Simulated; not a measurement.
# HfPd, a composed functional: a self-consistent calculation at fixed positions

Program: an electronic-structure code (development build), plane waves with its own PAW datasets. The cell is a known structure type with other elements put in, at an estimated volume. It was generated, and needn't be a real material.

## Input

Lengths are in Å, energies in eV and positions fractional. Keys for the starting density, mixing and convergence are left out.

```yaml
crystal:
  lattice:
    - [3.32485, 0.0, 0.0]
    - [0.0, 3.32485, 0.0]
    - [0.0, 0.0, 3.32485]
  atoms:
    - { symbol: Hf, position: [0.5, 0.5, 0.5] }
    - { symbol: Pd, position: [0.0, 0.0, 0.0], spin: 1.0 }
kpoints:
  mp_grid: { grid: [5, 5, 5], shift: [0, 0, 0] }
magnetization:
  spin_polarized: true
scf:
  occupations: { method: fermi_dirac }
hamiltonian:
  pseudopotentials: { kind: paw }
  xc:
    exchange: pbe
    correlation: pbe
    exx: { coeff: 0.274, omega: 0.213 }
basis:
  ecutwfc: 420
```

## Result

- Free energy: -22698.5048 eV per cell, -11349.2524 eV per atom (its zero depends on the PAW datasets)
- Energy extrapolated to zero smearing: -22698.4843 eV per cell
- Valence electrons: 44
- k-points at the start of the run: 10
- Spin: collinear, with every site's spin moment under 0.01 μB

Electrons near each atom are the smooth valence density's integral over a sphere (radii in Å: Hf 1.40, Pd 1.40). The spheres may overlap, only waves up to 11 Å⁻¹ are summed, and the values aren't ionic charges.

| Atom | Electrons |
|---|---|
| Hf 1 | 23.82 |
| Pd 2 | 17.54 |

Long-wave Fourier components of the smooth valence density, as its integral over the cell times exp(-iG·r), in electrons:

| h k l | d, Å | Re | Im |
|---|---|---|---|
| 0 0 1 | 3.325 | -5.78 | 0.00 |
| 0 1 0 | 3.325 | -5.78 | 0.00 |
| 1 0 0 | 3.325 | -5.78 | 0.00 |
| 0 1 1 | 2.351 | 23.5 | 0.00 |
| 0 1 -1 | 2.351 | 23.5 | 0.00 |
| 1 0 1 | 2.351 | 23.5 | 0.00 |
| 1 0 -1 | 2.351 | 23.5 | 0.00 |
| 1 1 0 | 2.351 | 23.5 | 0.00 |
| 1 -1 0 | 2.351 | 23.5 | 0.00 |
| 1 1 1 | 1.920 | -4.78 | 0.00 |
| 1 1 -1 | 1.920 | -4.78 | 0.00 |
| 1 -1 1 | 1.920 | -4.78 | 0.00 |
| 1 -1 -1 | 1.920 | -4.78 | 0.00 |
| 0 0 2 | 1.662 | 14.7 | 0.00 |

This state isn't known to be the ground state.
